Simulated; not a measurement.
# As2Rh2La2, a composed functional: a self-consistent calculation at fixed positions

Program: an electronic-structure code (development build), plane waves with its own PAW datasets. The cell is strained, with displaced atoms. It was generated, and needn't be a real material.

## Input

Lengths are in Å, energies in eV and positions fractional. Keys for the starting density, mixing and convergence are left out.

```yaml
crystal:
  lattice:
    - [-0.01041, 4.213491, -0.033542]
    - [4.253747, -0.01041, -0.003753]
    - [2.128368, 2.161423, -7.429803]
  atoms:
    - { symbol: As, position: [0.975567, 0.970453, 0.98194] }
    - { symbol: As, position: [0.842983, 0.207833, 0.465829] }
    - { symbol: Rh, position: [0.150524, 0.130761, 0.663566] }
    - { symbol: Rh, position: [0.946507, 0.406173, 0.185194] }
    - { symbol: La, position: [0.54989, 0.606673, 0.820076] }
    - { symbol: La, position: [0.27011, 0.792704, 0.355161] }
kpoints:
  mp_grid: { grid: [5, 5, 3], shift: [0.0, 0.0, 0.5] }
magnetization:
  spin_polarized: false
scf:
  occupations: { method: fermi_dirac, width: 0.0585 }
  lower_state_search: "off"
hamiltonian:
  pseudopotentials: { kind: paw }
  xc: { exchange: { slater: 0.32, rpbe: 0.68 }, correlation: lyp }
basis:
  ecutwfc: 420
```

## Result

- Free energy: -34695.8586 eV per cell, -5782.6431 eV per atom (its zero depends on the PAW datasets)
- Energy extrapolated to zero smearing: -34695.8405 eV per cell
- Valence electrons: 86
- k-points at the start of the run: 38
- Spin: not polarised

Electrons near each atom are the smooth valence density's integral over a sphere (radii in Å: As 1.40, Rh 1.40, La 1.40). The spheres may overlap, only waves up to 11 Å⁻¹ are summed, and the values aren't ionic charges.

| Atom | Electrons |
|---|---|
| As 1 | 14.33 |
| As 2 | 14.98 |
| Rh 3 | 16.55 |
| Rh 4 | 16.62 |
| La 5 | 8.23 |
| La 6 | 8.35 |

Long-wave Fourier components of the smooth valence density, as its integral over the cell times exp(-iG·r), in electrons:

| h k l | d, Å | Re | Im |
|---|---|---|---|
| 0 0 1 | 7.410 | -3.37 | -1.35 |
| 0 1 1 | 4.091 | -3.36 | 26.4 |
| 0 1 0 | 4.087 | 9.76 | -16.6 |
| 1 0 1 | 4.070 | 12.7 | -5.69 |
| 1 0 0 | 4.035 | 31.8 | 1.23 |
| 0 0 2 | 3.705 | 2.22 | -3.29 |
| 1 0 2 | 3.231 | 1.63 | -1.23 |
| 0 1 2 | 3.226 | 2.94 | -0.03 |
| 0 1 -1 | 3.220 | -2.20 | 0.34 |
| 1 0 -1 | 3.181 | -4.28 | 10.1 |
| 1 -1 0 | 3.001 | 3.48 | 9.48 |
| 1 1 1 | 2.986 | -0.83 | 10.3 |
| 1 -1 1 | 2.791 | 13.7 | 20.8 |
| 1 1 2 | 2.782 | 9.63 | 29.2 |

This state isn't known to be the ground state.
